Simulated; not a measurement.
# N4S4C4Eu2, PBE: a self-consistent calculation at fixed positions

Program: an electronic-structure code (development build), plane waves with its own PAW datasets. The cell is strained, with displaced atoms. It was generated, and needn't be a real material.

## Input

Lengths are in Å, energies in eV and positions fractional. Keys for the starting density, mixing and convergence are left out.

```yaml
crystal:
  lattice:
    - [4.559485, 3.206748, -0.015374]
    - [4.768431, -3.516403, 0.129874]
    - [0.118893, 0.172116, -7.906557]
  atoms:
    - { symbol: "N", position: [0.722231, 0.160438, 0.448525] }
    - { symbol: "N", position: [0.838746, 0.275984, 0.055318] }
    - { symbol: "N", position: [0.280684, 0.838218, 0.552469] }
    - { symbol: "N", position: [0.168019, 0.715992, 0.946006] }
    - { symbol: S, position: [0.23888, 0.35165, 0.323724] }
    - { symbol: S, position: [0.648265, 0.758352, 0.177304] }
    - { symbol: S, position: [0.764422, 0.641765, 0.673959] }
    - { symbol: S, position: [0.349903, 0.242231, 0.825679] }
    - { symbol: C, position: [0.522208, 0.246178, 0.39952] }
    - { symbol: C, position: [0.760708, 0.477033, 0.101299] }
    - { symbol: C, position: [0.479024, 0.751311, 0.599621] }
    - { symbol: C, position: [0.242943, 0.526092, 0.897956] }
    - { symbol: Eu, position: [0.098707, 0.905084, 0.249447] }
    - { symbol: Eu, position: [0.906713, 0.098478, 0.750599] }
kpoints:
  mp_grid: { grid: [4, 3, 3], shift: [0.0, 0.0, 0.5] }
magnetization:
  spin_polarized: false
scf:
  occupations: { method: fermi_dirac }
  lower_state_search: "off"
hamiltonian:
  pseudopotentials: { kind: paw }
  xc: pbe
basis:
  ecutwfc: 420
```

## Result

- Free energy: -23672.0870 eV per cell, -1690.8634 eV per atom (its zero depends on the PAW datasets)
- Energy extrapolated to zero smearing: -23671.1849 eV per cell
- Valence electrons: 94
- k-points at the start of the run: 19
- Spin: not polarised

Electrons near each atom are the smooth valence density's integral over a sphere (radii in Å: N 1.02, S 1.32, C 1.06, Eu 1.40). The spheres may overlap, only waves up to 11 Å⁻¹ are summed, and the values aren't ionic charges.

| Atom | Electrons |
|---|---|
| N 1 | 5.41 |
| N 2 | 5.33 |
| N 3 | 5.44 |
| N 4 | 5.47 |
| S 5 | 5.67 |
| S 6 | 5.64 |
| S 7 | 5.66 |
| S 8 | 5.64 |
| C 9 | 4.93 |
| C 10 | 4.78 |
| C 11 | 4.97 |
| C 12 | 4.99 |
| Eu 13 | 14.73 |
| Eu 14 | 14.73 |

Long-wave Fourier components of the smooth valence density, as its integral over the cell times exp(-iG·r), in electrons:

| h k l | d, Å | Re | Im |
|---|---|---|---|
| 0 0 1 | 7.902 | -0.04 | -0.09 |
| 0 1 0 | 5.618 | 14.2 | -0.35 |
| 1 0 0 | 5.284 | 14.5 | -0.48 |
| 1 1 0 | 4.657 | 25.6 | -0.85 |
| 0 1 -1 | 4.652 | -15.1 | 0.32 |
| 0 1 1 | 4.509 | -1.07 | -0.46 |
| 1 0 1 | 4.469 | 1.46 | -0.01 |
| 1 0 -1 | 4.320 | 14.5 | -0.49 |
| 1 1 1 | 4.021 | 0.06 | 0.25 |
| 1 1 -1 | 4.004 | 0.09 | 0.00 |
| 0 0 2 | 3.951 | -16.3 | -0.05 |
| 1 -1 0 | 3.354 | 1.50 | 0.27 |
| 0 1 -2 | 3.284 | -26.2 | 0.23 |
| 1 0 2 | 3.221 | -2.73 | 0.09 |

This state isn't known to be the ground state.
